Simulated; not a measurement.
# Th4S8, r2SCAN: a self-consistent calculation at fixed positions

Program: an electronic-structure code (development build), plane waves with its own PAW datasets. The cell matches entry 7222862 of the Crystallography Open Database, at 1.020 times its volume per atom.

## Input

Lengths are in Å, energies in eV and positions fractional. Keys for the starting density, mixing and convergence are left out.

```yaml
crystal:
  lattice:
    - [7.315299, 0.0, 0.0]
    - [0.0, 4.3014, 0.0]
    - [0.0, 0.0, 8.672258]
  atoms:
    - { symbol: Th, position: [0.24745, 0.25, 0.11982] }
    - { symbol: Th, position: [0.25255, 0.75, 0.61982] }
    - { symbol: Th, position: [0.74745, 0.25, 0.38018] }
    - { symbol: Th, position: [0.75255, 0.75, 0.88018] }
    - { symbol: S, position: [0.8597, 0.25, 0.0698] }
    - { symbol: S, position: [0.6403, 0.75, 0.5698] }
    - { symbol: S, position: [0.3597, 0.25, 0.4302] }
    - { symbol: S, position: [0.1403, 0.75, 0.9302] }
    - { symbol: S, position: [0.9703, 0.25, 0.6662] }
    - { symbol: S, position: [0.5297, 0.75, 0.1662] }
    - { symbol: S, position: [0.4703, 0.25, 0.8338] }
    - { symbol: S, position: [0.0297, 0.75, 0.3338] }
kpoints:
  mp_grid: { grid: [3, 4, 2], shift: [0.5, 0.0, 0.5] }
magnetization:
  spin_polarized: false
scf:
  occupations: { method: cold, width: 0.0886 }
  lower_state_search: "off"
hamiltonian:
  pseudopotentials: { kind: paw }
  xc: r2scan
basis:
  ecutwfc: 500
```

## Result

- Free energy: -60252.3597 eV per cell, -5021.0300 eV per atom (its zero depends on the PAW datasets)
- Energy extrapolated to zero smearing: -60252.3597 eV per cell
- Valence electrons: 96
- k-points at the start of the run: 6
- Spin: not polarised

Electrons near each atom are the smooth valence density's integral over a sphere (radii in Å: Th 1.40, S 1.32). The spheres may overlap, only waves up to 11 Å⁻¹ are summed, and the values aren't ionic charges.

| Atom | Electrons |
|---|---|
| Th 1 | 8.43 |
| Th 2 | 8.43 |
| Th 3 | 8.43 |
| Th 4 | 8.43 |
| S 5 | 5.54 |
| S 6 | 5.54 |
| S 7 | 5.54 |
| S 8 | 5.54 |
| S 9 | 5.37 |
| S 10 | 5.37 |
| S 11 | 5.37 |
| S 12 | 5.37 |

Long-wave Fourier components of the smooth valence density, as its integral over the cell times exp(-iG·r), in electrons:

| h k l | d, Å | Re | Im |
|---|---|---|---|
| 1 0 1 | 5.592 | 1.98 | 0.00 |
| 1 0 -1 | 5.592 | 1.98 | 0.00 |
| 0 0 2 | 4.336 | 4.31 | 0.00 |
| 0 1 1 | 3.853 | -8.91 | 0.00 |
| 0 1 -1 | 3.853 | 8.91 | 0.00 |
| 1 0 2 | 3.730 | -10.7 | 0.00 |
| 1 0 -2 | 3.730 | 10.7 | 0.00 |
| 2 0 0 | 3.658 | -10.7 | 0.00 |
| 1 1 1 | 3.409 | -5.97 | 0.00 |
| 1 1 -1 | 3.409 | -5.97 | 0.00 |
| 1 -1 1 | 3.409 | 5.97 | 0.00 |
| 1 -1 -1 | 3.409 | 5.97 | 0.00 |
| 2 0 1 | 3.370 | 1.02 | 0.00 |
| 2 0 -1 | 3.370 | -1.02 | 0.00 |

This state isn't known to be the ground state.
